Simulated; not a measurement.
# Ce2H4, PBE: a self-consistent calculation at fixed positions

Program: an electronic-structure code (development build), plane waves with its own PAW datasets. The cell is strained, with displaced atoms. It was generated, and needn't be a real material.

## Input

Lengths are in Å, energies in eV and positions fractional. Keys for the starting density, mixing and convergence are left out.

```yaml
crystal:
  lattice:
    - [-5.71722, 2.813067, 2.869675]
    - [2.853786, 0.012897, 2.84713]
    - [2.869761, 2.838447, -0.003078]
  atoms:
    - { symbol: Ce, position: [0.975894, 0.960462, 0.03578] }
    - { symbol: Ce, position: [0.519809, 0.491469, 0.514697] }
    - { symbol: H, position: [0.113601, 0.388961, 0.353453] }
    - { symbol: H, position: [0.626092, 0.869222, 0.871729] }
    - { symbol: H, position: [0.362607, 0.086723, 0.122674] }
    - { symbol: H, position: [0.862702, 0.633839, 0.619845] }
kpoints:
  mp_grid: { grid: [3, 5, 5], shift: [0.0, 0.5, 0.0] }
magnetization:
  spin_polarized: false
scf:
  occupations: { method: fermi_dirac }
  lower_state_search: "off"
hamiltonian:
  pseudopotentials: { kind: paw }
  xc: pbe
basis:
  ecutwfc: 420
```

## Result

- Free energy: -13217.4352 eV per cell, -2202.9059 eV per atom (its zero depends on the PAW datasets)
- Energy extrapolated to zero smearing: -13217.1651 eV per cell
- Valence electrons: 28
- k-points at the start of the run: 38
- Spin: not polarised

Electrons near each atom are the smooth valence density's integral over a sphere (radii in Å: Ce 1.40, H 0.66). The spheres may overlap, only waves up to 11 Å⁻¹ are summed, and the values aren't ionic charges.

| Atom | Electrons |
|---|---|
| Ce 1 | 9.24 |
| Ce 2 | 9.23 |
| H 3 | 0.64 |
| H 4 | 0.67 |
| H 5 | 0.63 |
| H 6 | 0.68 |

Long-wave Fourier components of the smooth valence density, as its integral over the cell times exp(-iG·r), in electrons:

| h k l | d, Å | Re | Im |
|---|---|---|---|
| 1 0 0 | 6.576 | 0.02 | 2.71 |
| 1 -1 -1 | 3.448 | -0.15 | 0.94 |
| 0 1 0 | 3.431 | -0.07 | 1.31 |
| 0 0 1 | 3.423 | -0.06 | -0.85 |
| 1 0 -1 | 3.298 | 10.2 | 1.75 |
| 0 1 1 | 3.293 | 10.5 | -0.05 |
| 2 0 0 | 3.288 | 9.84 | 0.26 |
| 1 -1 0 | 3.273 | 10.1 | -1.40 |
| 2 -1 -1 | 2.860 | 5.35 | 0.21 |
| 1 1 0 | 2.853 | 5.25 | 1.10 |
| 1 0 1 | 2.829 | 5.37 | -1.54 |
| 2 0 -1 | 2.628 | -0.46 | 2.34 |
| 1 1 1 | 2.612 | -0.15 | 1.06 |
| 2 -1 0 | 2.599 | 0.14 | 1.51 |

This state isn't known to be the ground state.
